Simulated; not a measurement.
# Ir4Y2Si4, PBE: a self-consistent calculation at fixed positions

Program: an electronic-structure code (development build), plane waves with its own PAW datasets. The cell is strained, with displaced atoms. It was generated, and needn't be a real material.

## Input

Lengths are in Å, energies in eV and positions fractional. Keys for the starting density, mixing and convergence are left out.

```yaml
crystal:
  lattice:
    - [4.096629, -0.074935, 0.104923]
    - [-0.074935, 4.02796, -0.020161]
    - [0.250454, -0.048126, 9.9374]
  atoms:
    - { symbol: Ir, position: [0.757299, 0.232306, 0.009093] }
    - { symbol: Ir, position: [0.241228, 0.74397, 0.012989] }
    - { symbol: Ir, position: [0.213654, 0.277194, 0.623947] }
    - { symbol: Ir, position: [0.744778, 0.703596, 0.386509] }
    - { symbol: "Y", position: [0.302131, 0.22357, 0.23843] }
    - { symbol: "Y", position: [0.752616, 0.784024, 0.735899] }
    - { symbol: Si, position: [0.76773, 0.280435, 0.492614] }
    - { symbol: Si, position: [0.267262, 0.744818, 0.496153] }
    - { symbol: Si, position: [0.248329, 0.200878, 0.850233] }
    - { symbol: Si, position: [0.742326, 0.792217, 0.123974] }
kpoints:
  mp_grid: { grid: [5, 5, 2], shift: [0.0, 0.0, 0.0] }
magnetization:
  spin_polarized: false
scf:
  occupations: { method: fermi_dirac }
  lower_state_search: "off"
hamiltonian:
  pseudopotentials: { kind: paw }
  xc: pbe
basis:
  ecutwfc: 420
```

## Result

- Free energy: -57988.9129 eV per cell, -5798.8913 eV per atom (its zero depends on the PAW datasets)
- Energy extrapolated to zero smearing: -57988.8204 eV per cell
- Valence electrons: 106
- k-points at the start of the run: 26
- Spin: not polarised

Electrons near each atom are the smooth valence density's integral over a sphere (radii in Å: Ir 1.40, Y 1.40, Si 1.40). The spheres may overlap, only waves up to 11 Å⁻¹ are summed, and the values aren't ionic charges.

| Atom | Electrons |
|---|---|
| Ir 1 | 16.33 |
| Ir 2 | 16.25 |
| Ir 3 | 16.55 |
| Ir 4 | 16.66 |
| Y 5 | 8.97 |
| Y 6 | 8.95 |
| Si 7 | 4.58 |
| Si 8 | 4.23 |
| Si 9 | 3.84 |
| Si 10 | 4.56 |

Long-wave Fourier components of the smooth valence density, as its integral over the cell times exp(-iG·r), in electrons:

| h k l | d, Å | Re | Im |
|---|---|---|---|
| 0 0 1 | 9.928 | 5.86 | -1.35 |
| 0 0 2 | 4.964 | 18.0 | -6.42 |
| 1 0 0 | 4.091 | 1.49 | 0.73 |
| 0 1 0 | 4.026 | -1.50 | -0.27 |
| 1 0 1 | 3.851 | 5.18 | 2.94 |
| 0 1 -1 | 3.742 | 0.25 | -2.33 |
| 0 1 1 | 3.720 | 11.8 | 0.14 |
| 1 0 -1 | 3.717 | -6.38 | -5.97 |
| 0 0 3 | 3.309 | 29.9 | -6.80 |
| 1 0 2 | 3.238 | -16.1 | -0.96 |
| 0 1 -2 | 3.140 | 15.0 | 3.48 |
| 0 1 2 | 3.114 | -19.2 | 0.15 |
| 1 0 -2 | 3.081 | 20.9 | 4.15 |
| 1 -1 0 | 2.923 | 8.37 | 1.34 |

This state isn't known to be the ground state.
